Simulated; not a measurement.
# Rb, a composed functional: a self-consistent calculation at fixed positions

Program: an electronic-structure code (development build), plane waves with its own PAW datasets. The system is an isolated atom, molecule or cluster in a periodic box.

## Input

Lengths are in Å, energies in eV and positions fractional. Keys for the starting density, mixing and convergence are left out.

```yaml
crystal:
  lattice:
    - [11.010064, 0.0, 0.0]
    - [0.0, 9.688934, 0.0]
    - [0.0, 0.0, 9.351957]
  atoms:
    - { symbol: Rb, position: [0.833719, 0.061032, 0.291624] }
kpoints:
  mp_grid: { grid: [1, 1, 1], shift: [0.0, 0.0, 0.0] }
magnetization:
  spin_polarized: false
scf:
  occupations: { method: fermi_dirac }
  lower_state_search: "off"
hamiltonian:
  pseudopotentials: { kind: paw }
  xc: { exchange: slater, correlation: pbe }
basis:
  ecutwfc: 420
```

## Result

- Free energy: -3127.4693 eV per cell, -3127.4693 eV per atom (its zero depends on the PAW datasets)
- Energy extrapolated to zero smearing: -3127.4000 eV per cell
- Valence electrons: 9
- k-points at the start of the run: 1
- Spin: not polarised

Electrons near each atom are the smooth valence density's integral over a sphere (radii in Å: Rb 1.40). The spheres may overlap, only waves up to 11 Å⁻¹ are summed, and the values aren't ionic charges.

| Atom | Electrons |
|---|---|
| Rb 1 | 7.42 |

Long-wave Fourier components of the smooth valence density, as its integral over the cell times exp(-iG·r), in electrons:

| h k l | d, Å | Re | Im |
|---|---|---|---|
| 1 0 0 | 11.010 | 4.12 | 7.10 |
| 0 1 0 | 9.689 | 7.38 | -2.97 |
| 0 0 1 | 9.352 | -2.03 | -7.60 |
| 1 1 0 | 7.274 | 5.86 | 4.56 |
| 1 -1 0 | 7.274 | 1.05 | 7.35 |
| 1 0 1 | 7.128 | 5.19 | -5.22 |
| 1 0 -1 | 7.128 | -7.10 | 1.92 |
| 0 1 1 | 6.729 | -4.33 | -5.76 |
| 0 1 -1 | 6.729 | 0.88 | 7.15 |
| 1 1 1 | 5.742 | 2.65 | -6.26 |
| 1 1 -1 | 5.742 | -5.42 | 4.10 |
| 1 -1 1 | 5.742 | 6.25 | -2.67 |
| 1 -1 -1 | 5.742 | -6.75 | -0.81 |
| 2 0 0 | 5.505 | -3.33 | 5.84 |

This state isn't known to be the ground state.
